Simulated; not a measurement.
# SnLiMgPd, r2SCAN: a self-consistent calculation at fixed positions

Program: an electronic-structure code (development build), plane waves with its own PAW datasets. The cell matches entry 7221473 of the Crystallography Open Database, at 1.029 times its volume per atom.

## Input

Lengths are in Å, energies in eV and positions fractional. Keys for the starting density, mixing and convergence are left out.

```yaml
crystal:
  lattice:
    - [0.0, 3.2406, 3.2406]
    - [3.2406, 0.0, 3.2406]
    - [3.2406, 3.2406, 0.0]
  atoms:
    - { symbol: Sn, position: [0.0, 0.0, 0.0] }
    - { symbol: Li, position: [0.75, 0.75, 0.75] }
    - { symbol: Mg, position: [0.5, 0.5, 0.5] }
    - { symbol: Pd, position: [0.25, 0.25, 0.25] }
kpoints:
  mp_grid: { grid: [5, 5, 5], shift: [0.0, 0.0, 0.0] }
magnetization:
  spin_polarized: false
scf:
  occupations: { method: fermi_dirac }
  lower_state_search: "off"
hamiltonian:
  pseudopotentials: { kind: paw }
  xc: r2scan
basis:
  ecutwfc: 500
```

## Result

- Free energy: -15158.3633 eV per cell, -3789.5908 eV per atom (its zero depends on the PAW datasets)
- Energy extrapolated to zero smearing: -15158.3497 eV per cell
- Valence electrons: 45
- k-points at the start of the run: 10
- Spin: not polarised

Electrons near each atom are the smooth valence density's integral over a sphere (radii in Å: Sn 1.40, Li 1.40, Mg 1.40, Pd 1.40). The spheres may overlap, only waves up to 11 Å⁻¹ are summed, and the values aren't ionic charges.

| Atom | Electrons |
|---|---|
| Sn 1 | 12.35 |
| Li 2 | 2.82 |
| Mg 3 | 8.96 |
| Pd 4 | 17.41 |

Long-wave Fourier components of the smooth valence density, as its integral over the cell times exp(-iG·r), in electrons:

| h k l | d, Å | Re | Im |
|---|---|---|---|
| 0 0 1 | 3.742 | 1.90 | -11.5 |
| 0 1 0 | 3.742 | 1.90 | -11.5 |
| 1 0 0 | 3.742 | 1.90 | -11.5 |
| 1 1 1 | 3.742 | 1.90 | 11.5 |
| 0 1 1 | 3.241 | 1.71 | 0.00 |
| 1 0 1 | 3.241 | 1.71 | 0.00 |
| 1 1 0 | 3.241 | 1.71 | 0.00 |
| 0 1 -1 | 2.292 | 22.8 | 0.00 |
| 1 0 -1 | 2.292 | 22.8 | 0.00 |
| 1 1 2 | 2.292 | 22.8 | 0.00 |
| 1 2 1 | 2.292 | 22.8 | 0.00 |
| 1 -1 0 | 2.292 | 22.8 | 0.00 |
| 2 1 1 | 2.292 | 22.8 | 0.00 |
| 0 1 2 | 1.954 | -0.64 | 5.61 |

This state isn't known to be the ground state.
